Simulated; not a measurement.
# Pt2Lu2As2S4, r2SCAN: a self-consistent calculation at fixed positions

Program: an electronic-structure code (development build), plane waves with its own PAW datasets. The cell is a known structure type with other elements put in, at an estimated volume. It was generated, and needn't be a real material.

## Input

Lengths are in Å, energies in eV and positions fractional. Keys for the starting density, mixing and convergence are left out.

```yaml
crystal:
  lattice:
    - [-6.072125, 0.0, 0.0]
    - [0.0, 0.0, 3.897283]
    - [0.0, 8.236591, 1.948642]
  atoms:
    - { symbol: Pt, position: [0.75, 0.873, 0.36] }
    - { symbol: Pt, position: [0.25, 0.233, 0.64] }
    - { symbol: Lu, position: [0.751, 0.598, 0.908] }
    - { symbol: Lu, position: [0.251, 0.506, 0.092] }
    - { symbol: As, position: [0.133, 0.822, 0.46] }
    - { symbol: As, position: [0.633, 0.282, 0.54] }
    - { symbol: S, position: [0.35, 0.634, 0.832] }
    - { symbol: S, position: [0.85, 0.466, 0.168] }
    - { symbol: S, position: [0.35, 0.934, 0.232] }
    - { symbol: S, position: [0.85, 0.166, 0.768] }
kpoints:
  mp_grid: { grid: [3, 5, 3], shift: [0.0, 0.5, 0.5] }
magnetization:
  spin_polarized: false
scf:
  occupations: { method: fermi_dirac }
  lower_state_search: "off"
hamiltonian:
  pseudopotentials: { kind: paw }
  xc: r2scan
basis:
  ecutwfc: 500
```

## Result

- Free energy: -67919.7802 eV per cell, -6791.9780 eV per atom (its zero depends on the PAW datasets)
- Energy extrapolated to zero smearing: -67919.7039 eV per cell
- Valence electrons: 140
- k-points at the start of the run: 23
- Spin: not polarised

Electrons near each atom are the smooth valence density's integral over a sphere (radii in Å: Pt 1.40, Lu 1.40, As 1.40, S 1.32). The spheres may overlap, only waves up to 11 Å⁻¹ are summed, and the values aren't ionic charges.

| Atom | Electrons |
|---|---|
| Pt 1 | 17.06 |
| Pt 2 | 17.06 |
| Lu 3 | 23.52 |
| Lu 4 | 23.52 |
| As 5 | 14.19 |
| As 6 | 14.20 |
| S 7 | 5.68 |
| S 8 | 5.68 |
| S 9 | 5.73 |
| S 10 | 5.73 |

Long-wave Fourier components of the smooth valence density, as its integral over the cell times exp(-iG·r), in electrons:

| h k l | d, Å | Re | Im |
|---|---|---|---|
| 0 0 1 | 8.237 | -2.76 | 0.00 |
| 1 0 1 | 4.888 | -5.95 | -3.54 |
| 1 0 -1 | 4.888 | 5.95 | 3.54 |
| 0 0 2 | 4.118 | 20.4 | 0.00 |
| 0 1 0 | 3.793 | -22.9 | 7.67 |
| 0 1 1 | 3.793 | -22.9 | 7.67 |
| 1 0 2 | 3.408 | -46.6 | 4.77 |
| 1 0 -2 | 3.408 | 46.6 | -4.77 |
| 1 1 0 | 3.217 | -6.41 | 12.8 |
| 1 1 1 | 3.217 | 6.41 | -12.8 |
| 1 -1 0 | 3.217 | 12.9 | -5.88 |
| 1 -1 -1 | 3.217 | -12.9 | 5.88 |
| 0 1 2 | 3.178 | -53.2 | 18.1 |
| 0 1 -1 | 3.178 | -53.2 | 18.1 |

This state isn't known to be the ground state.
